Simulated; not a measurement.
# BaYCo2Br5, ωPBEh: a self-consistent calculation at fixed positions

Program: an electronic-structure code (development build), plane waves with its own PAW datasets. The cell is a known structure type with other elements put in, then strained and with its atoms displaced. It was generated, and needn't be a real material.

## Input

Lengths are in Å, energies in eV and positions fractional. Keys for the starting density, mixing and convergence are left out.

```yaml
crystal:
  lattice:
    - [4.769195, 0.079745, 0.130052]
    - [0.079745, 4.900402, 0.045445]
    - [0.250679, 0.087596, 9.577641]
  atoms:
    - { symbol: Ba, position: [0.987224, 0.951436, 0.007279] }
    - { symbol: "Y", position: [0.992915, 0.076162, 0.486195] }
    - { symbol: Co, position: [0.505946, 0.47222, 0.251064] }
    - { symbol: Co, position: [0.487147, 0.499235, 0.745318] }
    - { symbol: Br, position: [0.472984, 0.522839, 0.98448] }
    - { symbol: Br, position: [0.002491, 0.461137, 0.329167] }
    - { symbol: Br, position: [0.505347, 0.046217, 0.298338] }
    - { symbol: Br, position: [0.018777, 0.504832, 0.682106] }
    - { symbol: Br, position: [0.507688, 0.986728, 0.691916] }
kpoints:
  mp_grid: { grid: [3, 2, 1], shift: [0, 0, 0] }
magnetization:
  spin_polarized: false
scf:
  occupations: { method: fermi_dirac, width: 0.0205 }
hamiltonian:
  pseudopotentials: { kind: paw }
  xc: wpbeh
basis:
  ecutwfc: 420
```

## Result

The hybrid ran on the mesh above. Its free energy and density were then corrected to a 4×4×2 mesh, by adding the change that a PBE run showed between the two meshes.

- Free energy: -33976.1438 eV per cell, -3775.1271 eV per atom (its zero depends on the PAW datasets)
- Valence electrons: 90
- k-points at the start of the run: 4
- Spin: not polarised

Electrons near each atom are the smooth valence density's integral over a sphere (radii in Å: Ba 1.40, Y 1.40, Co 1.39, Br 1.40). The spheres may overlap, only waves up to 11 Å⁻¹ are summed, and the values aren't ionic charges.

| Atom | Electrons |
|---|---|
| Ba 1 | 7.30 |
| Y 2 | 8.91 |
| Co 3 | 16.84 |
| Co 4 | 16.76 |
| Br 5 | 6.27 |
| Br 6 | 6.39 |
| Br 7 | 6.39 |
| Br 8 | 6.25 |
| Br 9 | 6.23 |

Long-wave Fourier components of the smooth valence density, as its integral over the cell times exp(-iG·r), in electrons:

| h k l | d, Å | Re | Im |
|---|---|---|---|
| 0 0 1 | 9.566 | -5.37 | -0.59 |
| 0 1 0 | 4.898 | -22.3 | -5.83 |
| 0 0 2 | 4.783 | -25.0 | 0.97 |
| 1 0 0 | 4.762 | -21.3 | -0.90 |
| 0 1 1 | 4.390 | -9.54 | 4.93 |
| 1 0 1 | 4.356 | -4.42 | -1.55 |
| 0 1 -1 | 4.330 | 1.49 | 8.05 |
| 1 0 -1 | 4.176 | -8.70 | 0.52 |
| 1 1 0 | 3.471 | 25.9 | 2.86 |
| 1 0 2 | 3.468 | 34.9 | 1.94 |
| 0 1 2 | 3.452 | 33.3 | 2.33 |
| 0 1 -2 | 3.393 | 28.8 | 2.64 |
| 1 -1 0 | 3.361 | 25.2 | 2.18 |
| 1 1 1 | 3.317 | 6.93 | 3.38 |

This state isn't known to be the ground state.
